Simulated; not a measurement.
# Ba3Cr2O8, PBE: a self-consistent calculation at fixed positions

Program: an electronic-structure code (development build), plane waves with its own PAW datasets. The cell matches entry 2002216 of the Crystallography Open Database, at 1.000 times its volume per atom.

## Input

Lengths are in Å, energies in eV and positions fractional. Keys for the starting density, mixing and convergence are left out.

```yaml
crystal:
  lattice:
    - [2.87844576, 1.66186868, 7.12919565]
    - [-2.87844576, 1.66186868, 7.12919565]
    - [0.0, -3.32374737, 7.12919565]
  atoms:
    - { symbol: Ba, position: [0.0, 0.0, 0.0] }
    - { symbol: Ba, position: [0.2053, 0.2053, 0.2053] }
    - { symbol: Ba, position: [0.7947, 0.7947, 0.7947] }
    - { symbol: Cr, position: [0.408, 0.408, 0.408] }
    - { symbol: Cr, position: [0.592, 0.592, 0.592] }
    - { symbol: O, position: [0.327, 0.327, 0.327] }
    - { symbol: O, position: [0.673, 0.673, 0.673] }
    - { symbol: O, position: [0.738, 0.218, 0.738] }
    - { symbol: O, position: [0.738, 0.738, 0.218] }
    - { symbol: O, position: [0.218, 0.738, 0.738] }
    - { symbol: O, position: [0.262, 0.782, 0.262] }
    - { symbol: O, position: [0.782, 0.262, 0.262] }
    - { symbol: O, position: [0.262, 0.262, 0.782] }
kpoints:
  mp_grid: { grid: [4, 4, 4], shift: [0.5, 0.5, 0.5] }
magnetization:
  spin_polarized: true
scf:
  occupations: { method: gaussian, width: 0.0299 }
hamiltonian:
  pseudopotentials: { kind: paw }
  xc: pbe
basis:
  ecutwfc: 420
```

## Result

- Free energy: -29155.3482 eV per cell, -2242.7191 eV per atom (its zero depends on the PAW datasets)
- Energy extrapolated to zero smearing: -29155.3448 eV per cell
- Valence electrons: 106
- k-points at the start of the run: 10
- Spin: collinear
- Total spin moment of the cell: about 2.0 μB

Electrons near each atom are the smooth valence density's integral over a sphere (radii in Å: Ba 1.40, Cr 1.40, O 0.95). The spheres may overlap, only waves up to 11 Å⁻¹ are summed, and the values aren't ionic charges. The spin moments are the program's own, from other spheres that don't overlap.

| Atom | Electrons | Spin moment, μB |
|---|---|---|
| Ba 1 | 7.38 | 0.00 |
| Ba 2 | 7.39 | 0.00 |
| Ba 3 | 7.39 | 0.00 |
| Cr 4 | 14.91 | 0.79 |
| Cr 5 | 14.91 | 0.79 |
| O 6 | 5.62 | -0.01 |
| O 7 | 5.62 | -0.01 |
| O 8 | 5.61 | -0.01 |
| O 9 | 5.61 | -0.01 |
| O 10 | 5.61 | -0.01 |
| O 11 | 5.61 | -0.01 |
| O 12 | 5.61 | -0.01 |
| O 13 | 5.61 | -0.01 |

Long-wave Fourier components of the smooth valence density, as its integral over the cell times exp(-iG·r), in electrons:

| h k l | d, Å | Re | Im |
|---|---|---|---|
| 1 1 1 | 7.129 | -0.30 | 0.00 |
| 0 1 0 | 4.855 | -14.0 | 0.00 |
| 0 0 1 | 4.855 | -14.0 | 0.00 |
| 1 0 0 | 4.855 | -14.0 | 0.00 |
| 0 1 1 | 4.519 | 8.97 | 0.00 |
| 1 0 1 | 4.519 | 8.97 | 0.00 |
| 1 1 0 | 4.519 | 8.97 | 0.00 |
| 1 2 1 | 3.646 | -18.4 | 0.00 |
| 1 1 2 | 3.646 | -18.4 | 0.00 |
| 2 1 1 | 3.646 | -18.4 | 0.00 |
| 2 2 2 | 3.565 | -26.7 | 0.00 |
| 1 2 2 | 3.246 | 17.7 | 0.00 |
| 2 2 1 | 3.246 | 17.7 | 0.00 |
| 2 1 2 | 3.246 | 17.7 | 0.00 |

This state isn't known to be the ground state.
